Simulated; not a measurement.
# Cl6V, a composed functional: a self-consistent calculation at fixed positions

Program: an electronic-structure code (development build), plane waves with its own PAW datasets. The system is an isolated atom, molecule or cluster in a periodic box.

## Input

Lengths are in Å, energies in eV and positions fractional. Keys for the starting density, mixing and convergence are left out.

```yaml
crystal:
  lattice:
    - [12.4395, 0.0, 0.0]
    - [0.0, 12.4395, 0.0]
    - [0.0, 0.0, 12.4395]
  atoms:
    - { symbol: Cl, position: [0.5, 0.669921091, 0.385759762] }
    - { symbol: Cl, position: [0.353991944, 0.414376762, 0.388852909] }
    - { symbol: Cl, position: [0.646008056, 0.414376762, 0.388852909] }
    - { symbol: Cl, position: [0.646008056, 0.585623238, 0.611147091] }
    - { symbol: Cl, position: [0.353991944, 0.585623238, 0.611147091] }
    - { symbol: V, position: [0.5, 0.5, 0.5] }
    - { symbol: Cl, position: [0.5, 0.330078909, 0.614240238] }
kpoints:
  mp_grid: { grid: [1, 1, 1], shift: [0.0, 0.0, 0.0] }
magnetization:
  spin_polarized: false
scf:
  occupations: { method: gaussian, width: 0.1818 }
  lower_state_search: "off"
hamiltonian:
  pseudopotentials: { kind: paw }
  xc: { exchange: r2scan, correlation: pbesol }
basis:
  ecutwfc: 500
```

## Result

- Free energy: -9442.7452 eV per cell, -1348.9636 eV per atom (its zero depends on the PAW datasets)
- Energy extrapolated to zero smearing: -9442.6481 eV per cell
- Valence electrons: 55
- k-points at the start of the run: 1
- Spin: not polarised

Electrons near each atom are the smooth valence density's integral over a sphere (radii in Å: Cl 1.28, V 1.40). The spheres may overlap, only waves up to 11 Å⁻¹ are summed, and the values aren't ionic charges.

| Atom | Electrons |
|---|---|
| Cl 1 | 6.03 |
| Cl 2 | 6.03 |
| Cl 3 | 6.03 |
| Cl 4 | 6.03 |
| Cl 5 | 6.03 |
| V 6 | 11.46 |
| Cl 7 | 6.03 |

Long-wave Fourier components of the smooth valence density, as its integral over the cell times exp(-iG·r), in electrons:

| h k l | d, Å | Re | Im |
|---|---|---|---|
| 0 0 1 | 12.440 | -43.2 | 0.00 |
| 0 1 0 | 12.440 | -42.0 | 0.00 |
| 1 0 0 | 12.440 | -42.2 | 0.00 |
| 0 1 1 | 8.796 | 32.6 | 0.00 |
| 0 1 -1 | 8.796 | 34.6 | 0.00 |
| 1 0 1 | 8.796 | 33.7 | 0.00 |
| 1 0 -1 | 8.796 | 33.7 | 0.00 |
| 1 1 0 | 8.796 | 31.7 | 0.00 |
| 1 -1 0 | 8.796 | 31.7 | 0.00 |
| 1 1 1 | 7.182 | -28.1 | 0.00 |
| 1 1 -1 | 7.182 | -23.8 | 0.00 |
| 1 -1 1 | 7.182 | -23.8 | 0.00 |
| 1 -1 -1 | 7.182 | -28.1 | 0.00 |
| 0 0 2 | 6.220 | 16.9 | 0.00 |

This state isn't known to be the ground state.
